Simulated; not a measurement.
# Fe2Si4Er4, a composed functional: a self-consistent calculation at fixed positions

Program: an electronic-structure code (development build), plane waves with its own PAW datasets. The cell is strained, with displaced atoms. It was generated, and needn't be a real material.

## Input

Lengths are in Å, energies in eV and positions fractional. Keys for the starting density, mixing and convergence are left out.

```yaml
crystal:
  lattice:
    - [0.013179, 4.139153, -0.034535]
    - [5.344195, -2.052939, 0.095912]
    - [-0.619692, 2.140752, -8.641487]
  atoms:
    - { symbol: Fe, position: [0.300897, 0.88986, 0.343627] }
    - { symbol: Fe, position: [0.679119, 0.061146, 0.65267] }
    - { symbol: Si, position: [0.342537, 0.283867, 0.562337] }
    - { symbol: Si, position: [0.654594, 0.721321, 0.427281] }
    - { symbol: Si, position: [0.521538, 0.847568, 0.868604] }
    - { symbol: Si, position: [0.470366, 0.113925, 0.122603] }
    - { symbol: Er, position: [0.928202, 0.663666, 0.682202] }
    - { symbol: Er, position: [0.063493, 0.372541, 0.33053] }
    - { symbol: Er, position: [0.207278, 0.262119, 0.890289] }
    - { symbol: Er, position: [0.751983, 0.699528, 0.110097] }
kpoints:
  mp_grid: { grid: [5, 4, 2], shift: [0.5, 0.5, 0.5] }
magnetization:
  spin_polarized: false
scf:
  occupations: { method: fermi_dirac }
  lower_state_search: standard
hamiltonian:
  pseudopotentials: { kind: paw }
  xc: { exchange: r2scan, correlation: pbe }
basis:
  ecutwfc: 500
```

## Result

- Free energy: -59908.1537 eV per cell, -5990.8154 eV per atom (its zero depends on the PAW datasets)
- Energy extrapolated to zero smearing: -59907.3847 eV per cell
- Valence electrons: 136
- k-points at the start of the run: 20
- Spin: not polarised

Electrons near each atom are the smooth valence density's integral over a sphere (radii in Å: Fe 1.40, Si 1.40, Er 1.40). The spheres may overlap, only waves up to 11 Å⁻¹ are summed, and the values aren't ionic charges.

| Atom | Electrons |
|---|---|
| Fe 1 | 15.85 |
| Fe 2 | 15.77 |
| Si 3 | 3.41 |
| Si 4 | 3.61 |
| Si 5 | 3.69 |
| Si 6 | 3.50 |
| Er 7 | 20.13 |
| Er 8 | 20.09 |
| Er 9 | 20.00 |
| Er 10 | 20.04 |

Long-wave Fourier components of the smooth valence density, as its integral over the cell times exp(-iG·r), in electrons:

| h k l | d, Å | Re | Im |
|---|---|---|---|
| 0 0 1 | 8.613 | -5.49 | 0.43 |
| 0 1 0 | 5.331 | -3.17 | 6.01 |
| 0 1 -1 | 4.721 | -13.4 | -9.12 |
| 0 1 1 | 4.366 | 2.33 | 4.08 |
| 0 0 2 | 4.307 | -21.4 | 1.61 |
| 1 -1 1 | 3.794 | 41.7 | 3.57 |
| 1 0 0 | 3.787 | 19.3 | 0.67 |
| 1 0 1 | 3.761 | -15.7 | 2.36 |
| 1 -1 0 | 3.719 | 4.65 | 1.38 |
| 0 1 -2 | 3.503 | -31.7 | -3.12 |
| 1 -1 2 | 3.269 | -5.20 | -2.45 |
| 1 0 -1 | 3.232 | 5.28 | -0.90 |
| 0 1 2 | 3.216 | 34.6 | -6.44 |
| 1 0 2 | 3.185 | 44.4 | 5.94 |

This state isn't known to be the ground state.
